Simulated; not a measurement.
# Nb8Pt8Si8, r2SCAN: a self-consistent calculation at fixed positions

Program: an electronic-structure code (development build), plane waves with its own PAW datasets. The cell is strained, with displaced atoms. It was generated, and needn't be a real material.

## Input

Lengths are in Å, energies in eV and positions fractional. Keys for the starting density, mixing and convergence are left out.

```yaml
crystal:
  lattice:
    - [6.299609, 0.013365, -0.027976]
    - [0.015915, 7.541401, -0.027241]
    - [-0.032099, -0.026249, 7.226894]
  atoms:
    - { symbol: Nb, position: [0.011907, 0.100177, 0.179317] }
    - { symbol: Nb, position: [0.97126, 0.613222, 0.200808] }
    - { symbol: Nb, position: [0.512487, 0.358475, 0.647471] }
    - { symbol: Nb, position: [0.471124, 0.88795, 0.662545] }
    - { symbol: Nb, position: [0.533559, 0.158075, 0.293285] }
    - { symbol: Nb, position: [0.51271, 0.63737, 0.282351] }
    - { symbol: Nb, position: [0.965273, 0.376329, 0.780498] }
    - { symbol: Nb, position: [0.982256, 0.875492, 0.854385] }
    - { symbol: Pt, position: [0.217054, 0.148547, 0.560463] }
    - { symbol: Pt, position: [0.196202, 0.601017, 0.580606] }
    - { symbol: Pt, position: [0.383517, 0.378528, 0.085916] }
    - { symbol: Pt, position: [0.321625, 0.86925, 0.063829] }
    - { symbol: Pt, position: [0.651202, 0.139455, 0.948328] }
    - { symbol: Pt, position: [0.621676, 0.642287, 0.979677] }
    - { symbol: Pt, position: [0.790294, 0.405794, 0.434104] }
    - { symbol: Pt, position: [0.850172, 0.885593, 0.466666] }
    - { symbol: Si, position: [0.827499, 0.078324, 0.635443] }
    - { symbol: Si, position: [0.744966, 0.653844, 0.643874] }
    - { symbol: Si, position: [0.76397, 0.347363, 0.107915] }
    - { symbol: Si, position: [0.740082, 0.877681, 0.095506] }
    - { symbol: Si, position: [0.236574, 0.137621, 0.893892] }
    - { symbol: Si, position: [0.238228, 0.619302, 0.880947] }
    - { symbol: Si, position: [0.21078, 0.420668, 0.359269] }
    - { symbol: Si, position: [0.207343, 0.877606, 0.394786] }
kpoints:
  mp_grid: { grid: [3, 3, 3], shift: [0.0, 0.5, 0.0] }
magnetization:
  spin_polarized: false
scf:
  occupations: { method: fermi_dirac }
  lower_state_search: "off"
hamiltonian:
  pseudopotentials: { kind: paw }
  xc: r2scan
basis:
  ecutwfc: 500
```

## Result

- Free energy: -141919.7446 eV per cell, -5913.3227 eV per atom (its zero depends on the PAW datasets)
- Energy extrapolated to zero smearing: -141919.5473 eV per cell
- Valence electrons: 280
- k-points at the start of the run: 14
- Spin: not polarised

Electrons near each atom are the smooth valence density's integral over a sphere (radii in Å: Nb 1.40, Pt 1.40, Si 1.40). The spheres may overlap, only waves up to 11 Å⁻¹ are summed, and the values aren't ionic charges.

| Atom | Electrons |
|---|---|
| Nb 1 | 11.64 |
| Nb 2 | 11.69 |
| Nb 3 | 11.62 |
| Nb 4 | 11.50 |
| Nb 5 | 11.65 |
| Nb 6 | 11.85 |
| Nb 7 | 11.53 |
| Nb 8 | 11.84 |
| Pt 9 | 17.57 |
| Pt 10 | 17.73 |
| Pt 11 | 17.77 |
| Pt 12 | 17.59 |
| Pt 13 | 17.76 |
| Pt 14 | 17.87 |
| Pt 15 | 17.67 |
| Pt 16 | 17.91 |
| Si 17 | 5.20 |
| Si 18 | 4.14 |
| Si 19 | 4.98 |
| Si 20 | 4.86 |
| Si 21 | 4.08 |
| Si 22 | 4.34 |
| Si 23 | 4.70 |
| Si 24 | 4.22 |

Long-wave Fourier components of the smooth valence density, as its integral over the cell times exp(-iG·r), in electrons:

| h k l | d, Å | Re | Im |
|---|---|---|---|
| 0 1 0 | 7.541 | -3.57 | -1.34 |
| 0 0 1 | 7.226 | 1.02 | -6.91 |
| 1 0 0 | 6.299 | -14.1 | 3.40 |
| 0 1 -1 | 5.237 | 4.78 | 0.71 |
| 0 1 1 | 5.199 | 7.50 | 11.8 |
| 1 1 0 | 4.845 | 10.1 | 3.90 |
| 1 -1 0 | 4.825 | 4.83 | -10.5 |
| 1 0 -1 | 4.769 | -28.8 | -2.88 |
| 1 0 1 | 4.728 | -17.0 | 9.64 |
| 1 1 -1 | 4.045 | 13.1 | 1.98 |
| 1 -1 -1 | 4.017 | 7.64 | 10.6 |
| 1 -1 1 | 4.009 | -7.47 | -5.70 |
| 1 1 1 | 4.003 | 8.34 | -9.43 |
| 0 2 0 | 3.771 | 0.85 | 1.71 |

This state isn't known to be the ground state.
